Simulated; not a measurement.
# Sr4Fe2F2O6, PBE: a self-consistent calculation at fixed positions

Program: an electronic-structure code (development build), plane waves with its own PAW datasets. The cell matches entry 4511818 of the Crystallography Open Database, at 0.992 times its volume per atom.

## Input

Lengths are in Å, energies in eV and positions fractional. Keys for the starting density, mixing and convergence are left out.

```yaml
crystal:
  lattice:
    - [3.853833, 0.0, 0.0]
    - [0.0, 3.853833, 0.0]
    - [0.0, 0.0, 13.131794]
  atoms:
    - { symbol: Sr, position: [0.25, 0.25, 0.1219] }
    - { symbol: Sr, position: [0.75, 0.75, 0.8781] }
    - { symbol: Sr, position: [0.25, 0.25, 0.39498] }
    - { symbol: Sr, position: [0.75, 0.75, 0.60502] }
    - { symbol: Fe, position: [0.75, 0.75, 0.27216] }
    - { symbol: Fe, position: [0.25, 0.25, 0.72784] }
    - { symbol: F, position: [0.75, 0.75, 0.0674] }
    - { symbol: F, position: [0.25, 0.25, 0.9326] }
    - { symbol: O, position: [0.25, 0.75, 0.2461] }
    - { symbol: O, position: [0.75, 0.25, 0.2461] }
    - { symbol: O, position: [0.75, 0.25, 0.7539] }
    - { symbol: O, position: [0.25, 0.75, 0.7539] }
    - { symbol: O, position: [0.75, 0.75, 0.4188] }
    - { symbol: O, position: [0.25, 0.25, 0.5812] }
kpoints:
  mp_grid: { grid: [5, 5, 2], shift: [0.5, 0.5, 0.5] }
magnetization:
  spin_polarized: false
scf:
  occupations: { method: fermi_dirac, width: 0.0708 }
  lower_state_search: "off"
hamiltonian:
  pseudopotentials: { kind: paw }
  xc: pbe
basis:
  ecutwfc: 420
```

## Result

- Free energy: -28172.4873 eV per cell, -2012.3205 eV per atom (its zero depends on the PAW datasets)
- Energy extrapolated to zero smearing: -28172.3925 eV per cell
- Valence electrons: 122
- k-points at the start of the run: 6
- Spin: not polarised

Electrons near each atom are the smooth valence density's integral over a sphere (radii in Å: Sr 1.40, Fe 1.40, F 0.96, O 0.95). The spheres may overlap, only waves up to 11 Å⁻¹ are summed, and the values aren't ionic charges.

| Atom | Electrons |
|---|---|
| Sr 1 | 8.09 |
| Sr 2 | 8.09 |
| Sr 3 | 8.10 |
| Sr 4 | 8.10 |
| Fe 5 | 16.37 |
| Fe 6 | 16.37 |
| F 7 | 6.69 |
| F 8 | 6.69 |
| O 9 | 5.68 |
| O 10 | 5.68 |
| O 11 | 5.68 |
| O 12 | 5.68 |
| O 13 | 5.62 |
| O 14 | 5.62 |

Long-wave Fourier components of the smooth valence density, as its integral over the cell times exp(-iG·r), in electrons:

| h k l | d, Å | Re | Im |
|---|---|---|---|
| 0 0 1 | 13.132 | -2.88 | 0.00 |
| 0 0 2 | 6.566 | -31.6 | 0.00 |
| 0 0 3 | 4.377 | 9.01 | 0.00 |
| 0 1 1 | 3.698 | 19.5 | 0.00 |
| 0 1 -1 | 3.698 | -19.5 | 0.00 |
| 1 0 1 | 3.698 | 19.5 | 0.00 |
| 1 0 -1 | 3.698 | -19.5 | 0.00 |
| 0 1 2 | 3.324 | -6.49 | 0.00 |
| 0 1 -2 | 3.324 | 6.49 | 0.00 |
| 1 0 2 | 3.324 | -6.49 | 0.00 |
| 1 0 -2 | 3.324 | 6.49 | 0.00 |
| 0 0 4 | 3.283 | 14.0 | 0.00 |
| 0 1 3 | 2.893 | -15.9 | 0.00 |
| 0 1 -3 | 2.893 | 15.9 | 0.00 |

This state isn't known to be the ground state.
